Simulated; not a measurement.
# C2Rb2Pd, r2SCAN: a self-consistent calculation at fixed positions

Program: an electronic-structure code (development build), plane waves with its own PAW datasets. The cell is strained, with displaced atoms. It was generated, and needn't be a real material.

## Input

Lengths are in Å, energies in eV and positions fractional. Keys for the starting density, mixing and convergence are left out.

```yaml
crystal:
  lattice:
    - [2.748056, 4.758228, 0.000635]
    - [-2.749573, 4.759104, 0.000123]
    - [0.000505, 0.000432, 5.42769]
  atoms:
    - { symbol: C, position: [0.994093, 0.008335, 0.380518] }
    - { symbol: C, position: [0.00371, 0.99748, 0.619198] }
    - { symbol: Rb, position: [0.33206, 0.332055, 0.280382] }
    - { symbol: Rb, position: [0.668414, 0.666387, 0.729368] }
    - { symbol: Pd, position: [0.000167, 0.998118, 0.003156] }
kpoints:
  mp_grid: { grid: [4, 4, 4], shift: [0.0, 0.0, 0.0] }
magnetization:
  spin_polarized: false
scf:
  occupations: { method: cold, width: 0.0267 }
  lower_state_search: "off"
hamiltonian:
  pseudopotentials: { kind: paw }
  xc: r2scan
basis:
  ecutwfc: 500
```

## Result

- Free energy: -14045.1442 eV per cell, -2809.0288 eV per atom (its zero depends on the PAW datasets)
- Energy extrapolated to zero smearing: -14045.1442 eV per cell
- Valence electrons: 44
- k-points at the start of the run: 36
- Spin: not polarised

Electrons near each atom are the smooth valence density's integral over a sphere (radii in Å: C 1.06, Rb 1.40, Pd 1.40). The spheres may overlap, only waves up to 11 Å⁻¹ are summed, and the values aren't ionic charges.

| Atom | Electrons |
|---|---|
| C 1 | 4.15 |
| C 2 | 4.13 |
| Rb 3 | 7.46 |
| Rb 4 | 7.46 |
| Pd 5 | 17.45 |

Long-wave Fourier components of the smooth valence density, as its integral over the cell times exp(-iG·r), in electrons:

| h k l | d, Å | Re | Im |
|---|---|---|---|
| 0 0 1 | 5.428 | 8.50 | -0.25 |
| 0 1 0 | 4.761 | 15.5 | 0.03 |
| 1 0 0 | 4.760 | 15.6 | 0.04 |
| 1 1 0 | 4.759 | 15.4 | 0.07 |
| 0 1 -1 | 3.579 | 18.8 | 0.83 |
| 1 0 1 | 3.579 | 1.30 | -0.05 |
| 0 1 1 | 3.579 | 1.10 | 0.17 |
| 1 1 1 | 3.579 | 18.6 | -0.34 |
| 1 0 -1 | 3.578 | 18.6 | 0.50 |
| 1 1 -1 | 3.578 | 1.34 | 0.19 |
| 1 -1 0 | 2.749 | 22.2 | -0.08 |
| 1 2 0 | 2.748 | 22.2 | 0.18 |
| 2 1 0 | 2.747 | 22.2 | 0.10 |
| 0 0 2 | 2.714 | 4.19 | -0.01 |

This state isn't known to be the ground state.
